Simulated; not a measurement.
# Rh4As4S4, LDA: a self-consistent calculation at fixed positions

Program: an electronic-structure code (development build), plane waves with its own PAW datasets. The cell is a known structure type with other elements put in, at an estimated volume. It was generated, and needn't be a real material.

## Input

Lengths are in Å, energies in eV and positions fractional. Keys for the starting density, mixing and convergence are left out.

```yaml
crystal:
  lattice:
    - [5.80082589, 0.0, 0.0]
    - [0.0, 5.80082589, 0.0]
    - [0.0, 0.0, 5.80082589]
  atoms:
    - { symbol: Rh, position: [0.9944, 0.9944, 0.9944] }
    - { symbol: Rh, position: [0.5056, 0.0056, 0.4944] }
    - { symbol: Rh, position: [0.4944, 0.5056, 0.0056] }
    - { symbol: Rh, position: [0.0056, 0.4944, 0.5056] }
    - { symbol: As, position: [0.6182, 0.6182, 0.6182] }
    - { symbol: As, position: [0.8818, 0.3818, 0.1182] }
    - { symbol: As, position: [0.1182, 0.8818, 0.3818] }
    - { symbol: As, position: [0.3818, 0.1182, 0.8818] }
    - { symbol: S, position: [0.3849, 0.3849, 0.3849] }
    - { symbol: S, position: [0.1151, 0.6151, 0.8849] }
    - { symbol: S, position: [0.8849, 0.1151, 0.6151] }
    - { symbol: S, position: [0.6151, 0.8849, 0.1151] }
kpoints:
  mp_grid: { grid: [3, 3, 3], shift: [0.5, 0.5, 0.5] }
magnetization:
  spin_polarized: false
scf:
  occupations: { method: fermi_dirac, width: 0.0242 }
hamiltonian:
  pseudopotentials: { kind: paw }
  xc: lda
basis:
  ecutwfc: 420
```

## Result

- Free energy: -47696.0457 eV per cell, -3974.6705 eV per atom (its zero depends on the PAW datasets)
- Energy extrapolated to zero smearing: -47696.0457 eV per cell
- Valence electrons: 152
- k-points at the start of the run: 4
- Spin: not polarised

Electrons near each atom are the smooth valence density's integral over a sphere (radii in Å: Rh 1.40, As 1.40, S 1.32). The spheres may overlap, only waves up to 11 Å⁻¹ are summed, and the values aren't ionic charges.

| Atom | Electrons |
|---|---|
| Rh 1 | 16.59 |
| Rh 2 | 16.59 |
| Rh 3 | 16.59 |
| Rh 4 | 16.59 |
| As 5 | 14.27 |
| As 6 | 14.27 |
| As 7 | 14.27 |
| As 8 | 14.27 |
| S 9 | 5.49 |
| S 10 | 5.49 |
| S 11 | 5.49 |
| S 12 | 5.49 |

Long-wave Fourier components of the smooth valence density, as the integral over the cell of the density times exp(-iG·r), in electrons:

| h k l | d, Å | Re | Im |
|---|---|---|---|
| 0 1 1 | 4.102 | 0.00 | -14.3 |
| 0 1 -1 | 4.102 | 0.00 | -14.3 |
| 1 0 1 | 4.102 | 0.00 | -14.3 |
| 1 0 -1 | 4.102 | 0.00 | 14.3 |
| 1 1 0 | 4.102 | 0.00 | -14.3 |
| 1 -1 0 | 4.102 | 0.00 | -14.3 |
| 1 1 1 | 3.349 | 24.3 | -9.70 |
| 1 1 -1 | 3.349 | 24.3 | 9.70 |
| 1 -1 1 | 3.349 | 24.3 | 9.70 |
| 1 -1 -1 | 3.349 | 24.3 | -9.70 |
| 0 0 2 | 2.900 | 46.1 | 0.00 |
| 0 2 0 | 2.900 | 46.1 | 0.00 |
| 2 0 0 | 2.900 | 46.1 | 0.00 |
| 0 1 2 | 2.594 | 0.00 | 23.3 |

This state isn't known to be the ground state.
